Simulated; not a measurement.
# La2Zn8, PBEsol: a self-consistent calculation at fixed positions

Program: an electronic-structure code (development build), plane waves with its own PAW datasets. The cell matches entry 2018489 of the Crystallography Open Database, at 1.001 times its volume per atom.

## Input

Lengths are in Å, energies in eV and positions fractional. Keys for the starting density, mixing and convergence are left out.

```yaml
crystal:
  lattice:
    - [3.17125633, 5.15804341, 0.0]
    - [3.17125633, -5.15804341, 0.0]
    - [0.0, 0.0, -6.12442626]
  atoms:
    - { symbol: La, position: [0.73467, 0.26533, 0.75] }
    - { symbol: La, position: [0.26533, 0.73467, 0.25] }
    - { symbol: Zn, position: [0.14879, 0.85121, 0.75] }
    - { symbol: Zn, position: [0.85121, 0.14879, 0.25] }
    - { symbol: Zn, position: [0.39093, 0.60907, 0.75] }
    - { symbol: Zn, position: [0.60907, 0.39093, 0.25] }
    - { symbol: Zn, position: [0.2186, 0.2186, 0.0] }
    - { symbol: Zn, position: [0.7814, 0.7814, 0.5] }
    - { symbol: Zn, position: [0.7814, 0.7814, 0.0] }
    - { symbol: Zn, position: [0.2186, 0.2186, 0.5] }
kpoints:
  mp_grid: { grid: [4, 4, 3], shift: [0.0, 0.0, 0.0] }
magnetization:
  spin_polarized: false
scf:
  occupations: { method: fermi_dirac }
  lower_state_search: "off"
hamiltonian:
  pseudopotentials: { kind: paw }
  xc: pbesol
basis:
  ecutwfc: 420
```

## Result

- Free energy: -38572.8057 eV per cell, -3857.2806 eV per atom (its zero depends on the PAW datasets)
- Energy extrapolated to zero smearing: -38572.6751 eV per cell
- Valence electrons: 118
- k-points at the start of the run: 14
- Spin: not polarised

Electrons near each atom are the smooth valence density's integral over a sphere (radii in Å: La 1.40, Zn 1.40). The spheres may overlap, only waves up to 11 Å⁻¹ are summed, and the values aren't ionic charges.

| Atom | Electrons |
|---|---|
| La 1 | 8.14 |
| La 2 | 8.14 |
| Zn 3 | 11.46 |
| Zn 4 | 11.46 |
| Zn 5 | 11.36 |
| Zn 6 | 11.36 |
| Zn 7 | 11.32 |
| Zn 8 | 11.32 |
| Zn 9 | 11.32 |
| Zn 10 | 11.32 |

Long-wave Fourier components of the smooth valence density, as its integral over the cell times exp(-iG·r), in electrons:

| h k l | d, Å | Re | Im |
|---|---|---|---|
| 0 1 0 | 5.403 | 3.01 | 0.00 |
| 1 0 0 | 5.403 | 3.01 | 0.00 |
| 1 -1 0 | 5.158 | 25.1 | 0.00 |
| 0 1 1 | 4.052 | -16.0 | 0.00 |
| 0 1 -1 | 4.052 | 16.0 | 0.00 |
| 1 0 1 | 4.052 | 16.0 | 0.00 |
| 1 0 -1 | 4.052 | -16.0 | 0.00 |
| 1 -1 1 | 3.945 | 1.82 | 0.00 |
| 1 -1 -1 | 3.945 | -1.82 | 0.00 |
| 1 1 0 | 3.171 | 11.2 | 0.00 |
| 0 0 2 | 3.062 | -8.05 | 0.00 |
| 1 -2 0 | 3.023 | 0.79 | 0.00 |
| 2 -1 0 | 3.023 | 0.79 | 0.00 |
| 1 -2 1 | 2.711 | 25.5 | 0.00 |

This state isn't known to be the ground state.
